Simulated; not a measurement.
# ThBa2Cu2S5, a composed functional: a self-consistent calculation at fixed positions

Program: an electronic-structure code (development build), plane waves with its own PAW datasets. The cell is strained, with displaced atoms. It was generated, and needn't be a real material.

## Input

Lengths are in Å, energies in eV and positions fractional. Keys for the starting density, mixing and convergence are left out.

```yaml
crystal:
  lattice:
    - [-0.059731, 4.251416, -0.012041]
    - [6.946456, -2.224113, 0.040971]
    - [-2.823161, 2.189453, -8.475412]
  atoms:
    - { symbol: Th, position: [0.996854, 0.998862, 0.99603] }
    - { symbol: Ba, position: [0.17041, 0.657679, 0.303907] }
    - { symbol: Ba, position: [0.827247, 0.334463, 0.697914] }
    - { symbol: Cu, position: [0.55046, 0.816366, 0.704129] }
    - { symbol: Cu, position: [0.45472, 0.193338, 0.298617] }
    - { symbol: S, position: [0.144958, 0.986494, 0.69168] }
    - { symbol: S, position: [0.848701, 0.022867, 0.323472] }
    - { symbol: S, position: [0.372185, 0.704537, 0.941285] }
    - { symbol: S, position: [0.629101, 0.301709, 0.061654] }
    - { symbol: S, position: [0.5017, 0.504335, 0.506244] }
kpoints:
  mp_grid: { grid: [5, 3, 2], shift: [0.5, 0.0, 0.5] }
magnetization:
  spin_polarized: false
scf:
  occupations: { method: gaussian, width: 0.1357 }
  lower_state_search: "off"
hamiltonian:
  pseudopotentials: { kind: paw }
  xc: { exchange: rpw86, correlation: pbe }
basis:
  ecutwfc: 420
```

## Result

- Free energy: -43245.9649 eV per cell, -4324.5965 eV per atom (its zero depends on the PAW datasets)
- Energy extrapolated to zero smearing: -43245.9649 eV per cell
- Valence electrons: 100
- k-points at the start of the run: 15
- Spin: not polarised

Electrons near each atom are the smooth valence density's integral over a sphere (radii in Å: Th 1.40, Ba 1.40, Cu 1.40, S 1.32). The spheres may overlap, only waves up to 11 Å⁻¹ are summed, and the values aren't ionic charges.

| Atom | Electrons |
|---|---|
| Th 1 | 8.50 |
| Ba 2 | 7.32 |
| Ba 3 | 7.32 |
| Cu 4 | 18.55 |
| Cu 5 | 18.50 |
| S 6 | 5.44 |
| S 7 | 5.37 |
| S 8 | 5.38 |
| S 9 | 5.38 |
| S 10 | 5.45 |

Long-wave Fourier components of the smooth valence density, as the integral over the cell of the density times exp(-iG·r), in electrons:

| h k l | d, Å | Re | Im |
|---|---|---|---|
| 0 0 1 | 8.455 | -5.87 | 0.69 |
| 0 1 0 | 6.556 | 16.4 | -0.65 |
| 0 1 -1 | 6.227 | 29.8 | -1.02 |
| 0 1 1 | 4.530 | -20.1 | 1.93 |
| 0 0 2 | 4.228 | -24.8 | 1.01 |
| 0 1 -2 | 4.215 | -17.4 | -0.19 |
| 1 -1 1 | 4.057 | -25.4 | 0.02 |
| 1 0 0 | 3.989 | -24.7 | 0.83 |
| 1 -1 0 | 3.869 | -2.98 | 0.41 |
| 1 0 1 | 3.827 | 0.48 | -0.01 |
| 1 -1 2 | 3.478 | 21.2 | 0.20 |
| 0 2 -1 | 3.448 | 29.3 | -0.73 |
| 1 0 -1 | 3.422 | 18.7 | -0.47 |
| 0 2 0 | 3.278 | -16.4 | 0.89 |

This state isn't known to be the ground state.
